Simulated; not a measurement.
# Rh5Ce, a composed functional: a self-consistent calculation at fixed positions

Program: an electronic-structure code (development build), plane waves with its own PAW datasets. The cell is a known structure type with other elements put in, then strained and with its atoms displaced. It was generated, and needn't be a real material.

## Input

Lengths are in Å, energies in eV and positions fractional. Keys for the starting density, mixing and convergence are left out.

```yaml
crystal:
  lattice:
    - [5.076936, -0.001263, -0.0049]
    - [-2.539562, 4.397486, 0.00256]
    - [-0.004015, 0.000104, 4.160667]
  atoms:
    - { symbol: Rh, position: [0.343717, 0.672931, 0.955674] }
    - { symbol: Rh, position: [0.661206, 0.324938, 0.00654] }
    - { symbol: Ce, position: [0.011869, 0.02525, 0.000464] }
    - { symbol: Rh, position: [0.492946, 0.984255, 0.507435] }
    - { symbol: Rh, position: [0.514347, 0.514756, 0.472963] }
    - { symbol: Rh, position: [0.008624, 0.51034, 0.501528] }
kpoints:
  mp_grid: { grid: [4, 4, 4], shift: [0.0, 0.0, 0.0] }
magnetization:
  spin_polarized: false
scf:
  occupations: { method: fermi_dirac, width: 0.0334 }
  lower_state_search: "off"
hamiltonian:
  pseudopotentials: { kind: paw }
  xc: { exchange: { pbe: 0.16, slater: 0.84 }, correlation: lda }
basis:
  ecutwfc: 420
```

## Result

- Free energy: -37970.2201 eV per cell, -6328.3700 eV per atom (its zero depends on the PAW datasets)
- Energy extrapolated to zero smearing: -37970.2071 eV per cell
- Valence electrons: 97
- k-points at the start of the run: 36
- Spin: not polarised

Electrons near each atom are the smooth valence density's integral over a sphere (radii in Å: Rh 1.40, Ce 1.40). The spheres may overlap, only waves up to 11 Å⁻¹ are summed, and the values aren't ionic charges.

| Atom | Electrons |
|---|---|
| Rh 1 | 16.82 |
| Rh 2 | 16.66 |
| Ce 3 | 9.45 |
| Rh 4 | 16.83 |
| Rh 5 | 16.75 |
| Rh 6 | 16.73 |

Long-wave Fourier components of the smooth valence density, as its integral over the cell times exp(-iG·r), in electrons:

| h k l | d, Å | Re | Im |
|---|---|---|---|
| 1 -1 0 | 4.398 | -19.5 | 1.56 |
| 0 1 0 | 4.397 | -18.6 | 2.19 |
| 1 0 0 | 4.396 | -20.8 | -0.44 |
| 0 0 1 | 4.161 | -6.38 | 1.57 |
| 1 -1 -1 | 3.025 | 7.99 | 3.40 |
| 1 0 -1 | 3.024 | 0.65 | 0.31 |
| 0 1 1 | 3.022 | 2.53 | -2.92 |
| 0 1 -1 | 3.022 | 8.35 | -4.94 |
| 1 -1 1 | 3.020 | 1.95 | -3.87 |
| 1 0 1 | 3.019 | 6.71 | 0.27 |
| 1 -2 0 | 2.539 | 12.2 | 1.48 |
| 2 -1 0 | 2.538 | 12.1 | 0.46 |
| 1 1 0 | 2.538 | 12.0 | -2.77 |
| 2 -2 0 | 2.199 | 17.2 | 0.06 |

This state isn't known to be the ground state.
